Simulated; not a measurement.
# YRu2Ge2, LDA: a self-consistent calculation at fixed positions

Program: an electronic-structure code (development build), plane waves with its own PAW datasets. The cell is disordered. It was generated, and needn't be a real material.

## Input

Lengths are in Å, energies in eV and positions fractional. Keys for the starting density, mixing and convergence are left out.

```yaml
crystal:
  lattice:
    - [4.495948, -1.056749, 0.397354]
    - [-0.484195, 4.443777, 0.162546]
    - [0.344822, 0.405184, 4.963495]
  atoms:
    - { symbol: "Y", position: [0.297371, 0.963173, 0.914416] }
    - { symbol: Ru, position: [0.890471, 0.093778, 0.561687] }
    - { symbol: Ru, position: [0.882928, 0.306253, 0.047085] }
    - { symbol: Ge, position: [0.186715, 0.683852, 0.455212] }
    - { symbol: Ge, position: [0.685649, 0.70468, 0.249064] }
kpoints:
  mp_grid: { grid: [4, 4, 4], shift: [0.0, 0.5, 0.0] }
magnetization:
  spin_polarized: false
scf:
  occupations: { method: fermi_dirac }
  lower_state_search: "off"
hamiltonian:
  pseudopotentials: { kind: paw }
  xc: lda
basis:
  ecutwfc: 420
```

## Result

- Free energy: -23692.5732 eV per cell, -4738.5146 eV per atom (its zero depends on the PAW datasets)
- Energy extrapolated to zero smearing: -23692.4992 eV per cell
- Valence electrons: 71
- k-points at the start of the run: 32
- Spin: not polarised

Electrons near each atom are the smooth valence density's integral over a sphere (radii in Å: Y 1.40, Ru 1.40, Ge 1.40). The spheres may overlap, only waves up to 11 Å⁻¹ are summed, and the values aren't ionic charges.

| Atom | Electrons |
|---|---|
| Y 1 | 9.12 |
| Ru 2 | 15.19 |
| Ru 3 | 15.22 |
| Ge 4 | 13.20 |
| Ge 5 | 13.24 |

Long-wave Fourier components of the smooth valence density, as its integral over the cell times exp(-iG·r), in electrons:

| h k l | d, Å | Re | Im |
|---|---|---|---|
| 0 0 1 | 4.880 | -4.09 | -9.99 |
| 1 0 0 | 4.306 | 16.5 | 9.10 |
| 0 1 0 | 4.168 | 5.22 | 4.58 |
| 1 -1 0 | 3.709 | -10.2 | 12.0 |
| 1 0 1 | 3.564 | 3.98 | 7.83 |
| 0 1 1 | 3.462 | 8.42 | -0.39 |
| 1 0 -1 | 2.974 | -13.4 | 2.16 |
| 1 -1 1 | 2.967 | -2.33 | -12.9 |
| 0 1 -1 | 2.941 | -12.8 | -21.2 |
| 1 -1 -1 | 2.939 | -4.91 | -3.51 |
| 1 1 0 | 2.580 | 10.3 | -10.3 |
| 1 1 1 | 2.508 | -14.5 | -10.4 |
| 0 0 2 | 2.440 | 12.5 | -1.82 |
| 1 0 2 | 2.309 | 26.9 | -14.4 |

This state isn't known to be the ground state.
